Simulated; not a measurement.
# Au3Sr3O6, r2SCAN: a self-consistent calculation at fixed positions

Program: an electronic-structure code (development build), plane waves with its own PAW datasets. The cell is a known structure type with other elements put in, at an estimated volume. It was generated, and needn't be a real material.

## Input

Lengths are in Å, energies in eV and positions fractional. Keys for the starting density, mixing and convergence are left out.

```yaml
crystal:
  lattice:
    - [3.681742, 0.0, 0.0]
    - [-1.840871, 3.188486, 0.0]
    - [0.0, 0.0, 18.240605]
  atoms:
    - { symbol: Au, position: [0.375, 0.0, 0.6667] }
    - { symbol: Au, position: [0.0, 0.375, 0.33337] }
    - { symbol: Au, position: [0.625, 0.625, 3.0e-05] }
    - { symbol: Sr, position: [0.371, 0.0, 0.1667] }
    - { symbol: Sr, position: [0.0, 0.371, 0.83337] }
    - { symbol: Sr, position: [0.629, 0.629, 0.50003] }
    - { symbol: O, position: [0.631, 0.628, 0.103] }
    - { symbol: O, position: [0.372, 0.003, 0.76967] }
    - { symbol: O, position: [0.997, 0.369, 0.43633] }
    - { symbol: O, position: [0.628, 0.631, 0.897] }
    - { symbol: O, position: [0.003, 0.372, 0.23033] }
    - { symbol: O, position: [0.369, 0.997, 0.56367] }
kpoints:
  mp_grid: { grid: [6, 6, 1], shift: [0.0, 0.0, 0.0] }
magnetization:
  spin_polarized: false
scf:
  occupations: { method: fermi_dirac }
  lower_state_search: "off"
hamiltonian:
  pseudopotentials: { kind: paw }
  xc: r2scan
basis:
  ecutwfc: 500
```

## Result

- Free energy: -53569.1050 eV per cell, -4464.0921 eV per atom (its zero depends on the PAW datasets)
- Energy extrapolated to zero smearing: -53568.8592 eV per cell
- Valence electrons: 123
- k-points at the start of the run: 8
- Spin: not polarised

Electrons near each atom are the smooth valence density's integral over a sphere (radii in Å: Au 1.40, Sr 1.40, O 0.95). The spheres may overlap, only waves up to 11 Å⁻¹ are summed, and the values aren't ionic charges.

| Atom | Electrons |
|---|---|
| Au 1 | 18.23 |
| Au 2 | 18.23 |
| Au 3 | 18.23 |
| Sr 4 | 8.25 |
| Sr 5 | 8.25 |
| Sr 6 | 8.25 |
| O 7 | 5.74 |
| O 8 | 5.74 |
| O 9 | 5.74 |
| O 10 | 5.74 |
| O 11 | 5.74 |
| O 12 | 5.74 |

Long-wave Fourier components of the smooth valence density, as its integral over the cell times exp(-iG·r), in electrons:

| h k l | d, Å | Re | Im |
|---|---|---|---|
| 0 0 3 | 6.080 | 13.9 | -0.02 |
| 0 1 0 | 3.188 | -10.5 | 0.00 |
| 1 0 0 | 3.188 | -10.5 | 0.00 |
| 1 -1 0 | 3.188 | -10.5 | 0.00 |
| 0 1 1 | 3.141 | -21.2 | 36.8 |
| 0 1 -1 | 3.141 | -3.50 | -6.06 |
| 1 0 1 | 3.141 | -3.50 | -6.06 |
| 1 0 -1 | 3.141 | -21.3 | 36.8 |
| 1 -1 1 | 3.141 | 42.5 | 0.00 |
| 1 -1 -1 | 3.141 | 7.01 | 0.00 |
| 0 0 6 | 3.040 | 30.2 | -0.06 |
| 0 1 2 | 3.010 | -4.23 | -7.33 |
| 0 1 -2 | 3.010 | -27.6 | 47.7 |
| 1 0 2 | 3.010 | -27.6 | 47.8 |

This state isn't known to be the ground state.
